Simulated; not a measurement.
# Nb5InSrO9, revPBE: a self-consistent calculation at fixed positions

Program: an electronic-structure code (development build), plane waves with its own PAW datasets. The cell is a crystal's, with a point defect. It was generated, and needn't be a real material.

## Input

Lengths are in Å, energies in eV and positions fractional. Keys for the starting density, mixing and convergence are left out.

```yaml
crystal:
  lattice:
    - [4.091755, 0.010237, -0.006265]
    - [0.010237, 4.058047, -0.036668]
    - [-0.018218, -0.106625, 12.054767]
  atoms:
    - { symbol: Nb, position: [0.010582, 0.501795, 0.498726] }
    - { symbol: Nb, position: [0.498618, 0.998895, 0.500108] }
    - { symbol: Nb, position: [0.502938, 0.501654, 0.326752] }
    - { symbol: Nb, position: [0.495204, 0.492066, 0.671994] }
    - { symbol: Nb, position: [0.497868, 0.505046, 0.997089] }
    - { symbol: In, position: [0.016013, 0.998857, 0.170062] }
    - { symbol: Sr, position: [0.003997, 0.008902, 0.834132] }
    - { symbol: O, position: [0.492095, 0.004031, 0.999128] }
    - { symbol: O, position: [0.991785, 0.493339, 0.997398] }
    - { symbol: O, position: [0.505885, 0.499979, 0.164582] }
    - { symbol: O, position: [0.496918, 0.502237, 0.835084] }
    - { symbol: O, position: [0.499547, 0.001701, 0.331353] }
    - { symbol: O, position: [0.012253, 0.504211, 0.32828] }
    - { symbol: O, position: [0.504369, 0.993511, 0.670655] }
    - { symbol: O, position: [0.003995, 0.499645, 0.670496] }
    - { symbol: O, position: [0.997715, 0.999444, 0.499815] }
kpoints:
  mp_grid: { grid: [5, 5, 2], shift: [0.0, 0.5, 0.5] }
magnetization:
  spin_polarized: false
scf:
  occupations: { method: fermi_dirac, width: 0.0209 }
  lower_state_search: "off"
hamiltonian:
  pseudopotentials: { kind: paw }
  xc: revpbe
total_charge: 2
basis:
  ecutwfc: 420
```

## Result

- Free energy: -37097.8553 eV per cell, -2318.6160 eV per atom (its zero depends on the PAW datasets)
- Energy extrapolated to zero smearing: -37097.8519 eV per cell
- Valence electrons: 140
- k-points at the start of the run: 25
- Spin: not polarised

Electrons near each atom are the smooth valence density's integral over a sphere (radii in Å: Nb 1.40, In 1.40, Sr 1.40, O 0.95). The spheres may overlap, only waves up to 11 Å⁻¹ are summed, and the values aren't ionic charges.

| Atom | Electrons |
|---|---|
| Nb 1 | 11.91 |
| Nb 2 | 11.91 |
| Nb 3 | 11.79 |
| Nb 4 | 11.85 |
| Nb 5 | 11.71 |
| In 6 | 11.19 |
| Sr 7 | 7.95 |
| O 8 | 5.69 |
| O 9 | 5.68 |
| O 10 | 5.69 |
| O 11 | 5.77 |
| O 12 | 5.78 |
| O 13 | 5.76 |
| O 14 | 5.80 |
| O 15 | 5.78 |
| O 16 | 5.87 |

Long-wave Fourier components of the smooth valence density, as its integral over the cell times exp(-iG·r), in electrons:

| h k l | d, Å | Re | Im |
|---|---|---|---|
| 0 0 1 | 12.053 | -12.6 | -2.62 |
| 0 0 2 | 6.027 | 9.84 | -1.81 |
| 1 0 0 | 4.092 | -16.0 | -2.22 |
| 0 1 0 | 4.058 | -15.9 | -0.17 |
| 0 0 3 | 4.018 | 7.85 | 1.40 |
| 1 0 -1 | 3.878 | -2.47 | 3.28 |
| 1 0 1 | 3.871 | -3.32 | -2.76 |
| 0 1 -1 | 3.866 | -3.71 | 2.61 |
| 0 1 1 | 3.825 | -2.43 | -3.27 |
| 0 1 -2 | 3.394 | 3.26 | 2.91 |
| 1 0 -2 | 3.390 | 3.23 | 2.58 |
| 1 0 2 | 3.381 | 2.59 | -2.32 |
| 0 1 2 | 3.338 | 3.14 | -2.58 |
| 0 0 4 | 3.013 | 10.9 | 4.02 |

This state isn't known to be the ground state.
